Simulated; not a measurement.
# P4O10, r2SCAN: a self-consistent calculation at fixed positions

Program: an electronic-structure code (development build), plane waves with its own PAW datasets. The cell is strained, with displaced atoms. It was generated, and needn't be a real material.

## Input

Lengths are in Å, energies in eV and positions fractional. Keys for the starting density, mixing and convergence are left out.

```yaml
crystal:
  lattice:
    - [0.011158, 3.945056, 2.55976]
    - [-0.007242, -3.935545, 2.545101]
    - [7.894634, 0.013739, -2.546364]
  atoms:
    - { symbol: P, position: [0.342894, 0.999629, 0.353653] }
    - { symbol: P, position: [0.665736, 0.005946, 0.651904] }
    - { symbol: P, position: [0.750897, 0.900748, 0.152078] }
    - { symbol: P, position: [0.751761, 0.582517, 0.851911] }
    - { symbol: O, position: [0.519858, 0.343469, 0.387327] }
    - { symbol: O, position: [0.955089, 0.123657, 0.608643] }
    - { symbol: O, position: [0.872449, 0.201466, 0.111903] }
    - { symbol: O, position: [0.093157, 0.762877, 0.888327] }
    - { symbol: O, position: [0.466385, 0.821322, 0.233244] }
    - { symbol: O, position: [0.596711, 0.235892, 0.770117] }
    - { symbol: O, position: [0.996568, 0.846385, 0.267385] }
    - { symbol: O, position: [0.578594, 0.717809, 0.729083] }
    - { symbol: O, position: [0.36698, 0.863304, 0.499188] }
    - { symbol: O, position: [0.608583, 0.597842, 0.004353] }
kpoints:
  mp_grid: { grid: [4, 4, 3], shift: [0.0, 0.0, 0.0] }
magnetization:
  spin_polarized: false
scf:
  occupations: { method: gaussian, width: 0.2323 }
  lower_state_search: "off"
hamiltonian:
  pseudopotentials: { kind: paw }
  xc: r2scan
basis:
  ecutwfc: 500
```

## Result

- Free energy: -8724.1411 eV per cell, -623.1529 eV per atom (its zero depends on the PAW datasets)
- Energy extrapolated to zero smearing: -8724.1411 eV per cell
- Valence electrons: 80
- k-points at the start of the run: 26
- Spin: not polarised

Electrons near each atom are the smooth valence density's integral over a sphere (radii in Å: P 1.39, O 0.95). The spheres may overlap, only waves up to 11 Å⁻¹ are summed, and the values aren't ionic charges.

| Atom | Electrons |
|---|---|
| P 1 | 11.16 |
| P 2 | 10.87 |
| P 3 | 10.69 |
| P 4 | 10.68 |
| O 5 | 5.99 |
| O 6 | 6.05 |
| O 7 | 6.01 |
| O 8 | 5.98 |
| O 9 | 6.20 |
| O 10 | 6.29 |
| O 11 | 6.28 |
| O 12 | 6.16 |
| O 13 | 6.25 |
| O 14 | 6.19 |

Long-wave Fourier components of the smooth valence density, as its integral over the cell times exp(-iG·r), in electrons:

| h k l | d, Å | Re | Im |
|---|---|---|---|
| 0 0 1 | 7.896 | -0.15 | -0.35 |
| 1 0 0 | 4.146 | -10.8 | 11.9 |
| 1 0 -1 | 4.138 | 12.0 | 10.3 |
| 0 1 -1 | 4.130 | -11.6 | 11.2 |
| 0 1 0 | 4.127 | 11.4 | 10.3 |
| 0 0 2 | 3.948 | -8.81 | -0.11 |
| 1 -1 0 | 3.940 | -0.31 | -0.53 |
| 1 -1 1 | 3.532 | 3.53 | -0.67 |
| 1 -1 -1 | 3.519 | 3.69 | -0.54 |
| 1 0 1 | 3.333 | 0.81 | 6.36 |
| 0 1 -2 | 3.322 | 0.68 | 5.78 |
| 1 0 -2 | 3.320 | -6.78 | 1.35 |
| 0 1 1 | 3.318 | -6.50 | 0.71 |
| 1 -1 2 | 2.796 | 22.5 | -0.99 |

This state isn't known to be the ground state.
